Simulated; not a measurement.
# Ga3Mg3Ca3, a composed functional: a self-consistent calculation at fixed positions

Program: an electronic-structure code (development build), plane waves with its own PAW datasets. The cell is a known structure type with other elements put in, at an estimated volume. It was generated, and needn't be a real material.

## Input

Lengths are in Å, energies in eV and positions fractional. Keys for the starting density, mixing and convergence are left out.

```yaml
crystal:
  lattice:
    - [7.328407, 0.0, 0.0]
    - [-3.664204, 6.346591, 0.0]
    - [0.0, 0.0, 4.430592]
  atoms:
    - { symbol: Ga, position: [0.3333, 0.6667, 0.5] }
    - { symbol: Ga, position: [0.6667, 0.3333, 0.5] }
    - { symbol: Ga, position: [0.0, 0.0, 0.0] }
    - { symbol: Mg, position: [0.2415, 0.0, 0.5] }
    - { symbol: Mg, position: [0.7585, 0.7585, 0.5] }
    - { symbol: Mg, position: [0.0, 0.2415, 0.5] }
    - { symbol: Ca, position: [0.57829, 0.0, 0.0] }
    - { symbol: Ca, position: [0.42171, 0.42171, 0.0] }
    - { symbol: Ca, position: [0.0, 0.57829, 0.0] }
kpoints:
  mp_grid: { grid: [2, 2, 2], shift: [0, 0, 0] }
magnetization:
  spin_polarized: false
scf:
  occupations: { method: fermi_dirac }
hamiltonian:
  pseudopotentials: { kind: paw }
  xc:
    exchange: pbe
    correlation: pbe
    exx: { coeff: 0.271, omega: 0.114 }
basis:
  ecutwfc: 420
```

## Result

The hybrid ran on the mesh above. Its free energy and density were then corrected to a 3×3×4 mesh, by adding the change that a PBE run showed between the two meshes.

- Free energy: -22579.1331 eV per cell, -2508.7926 eV per atom (its zero depends on the PAW datasets)
- Valence electrons: 99
- k-points at the start of the run: 6
- Spin: not polarised

Electrons near each atom are the smooth valence density's integral over a sphere (radii in Å: Ga 1.40, Mg 1.40, Ca 1.40). The spheres may overlap, only waves up to 11 Å⁻¹ are summed, and the values aren't ionic charges.

| Atom | Electrons |
|---|---|
| Ga 1 | 11.99 |
| Ga 2 | 11.99 |
| Ga 3 | 12.06 |
| Mg 4 | 8.97 |
| Mg 5 | 8.97 |
| Mg 6 | 8.97 |
| Ca 7 | 8.43 |
| Ca 8 | 8.43 |
| Ca 9 | 8.43 |

Long-wave Fourier components of the smooth valence density, as the integral over the cell of the density times exp(-iG·r), in electrons:

| h k l | d, Å | Re | Im |
|---|---|---|---|
| 1 0 0 | 6.347 | 3.57 | 0.00 |
| 0 1 0 | 6.347 | 3.57 | 0.00 |
| 1 -1 0 | 6.347 | 3.55 | 0.00 |
| 0 0 1 | 4.431 | -13.8 | 0.00 |
| 1 1 0 | 3.664 | 15.6 | -3.06 |
| 2 -1 0 | 3.664 | 15.6 | 3.06 |
| 1 -2 0 | 3.664 | 15.6 | -3.06 |
| 0 1 1 | 3.633 | 6.68 | 0.00 |
| 0 1 -1 | 3.633 | 6.68 | 0.00 |
| 1 0 1 | 3.633 | 6.68 | 0.00 |
| 1 0 -1 | 3.633 | 6.68 | 0.00 |
| 1 -1 1 | 3.633 | 6.69 | 0.00 |
| 1 -1 -1 | 3.633 | 6.69 | 0.00 |
| 2 0 0 | 3.173 | 5.10 | 0.00 |

This state isn't known to be the ground state.
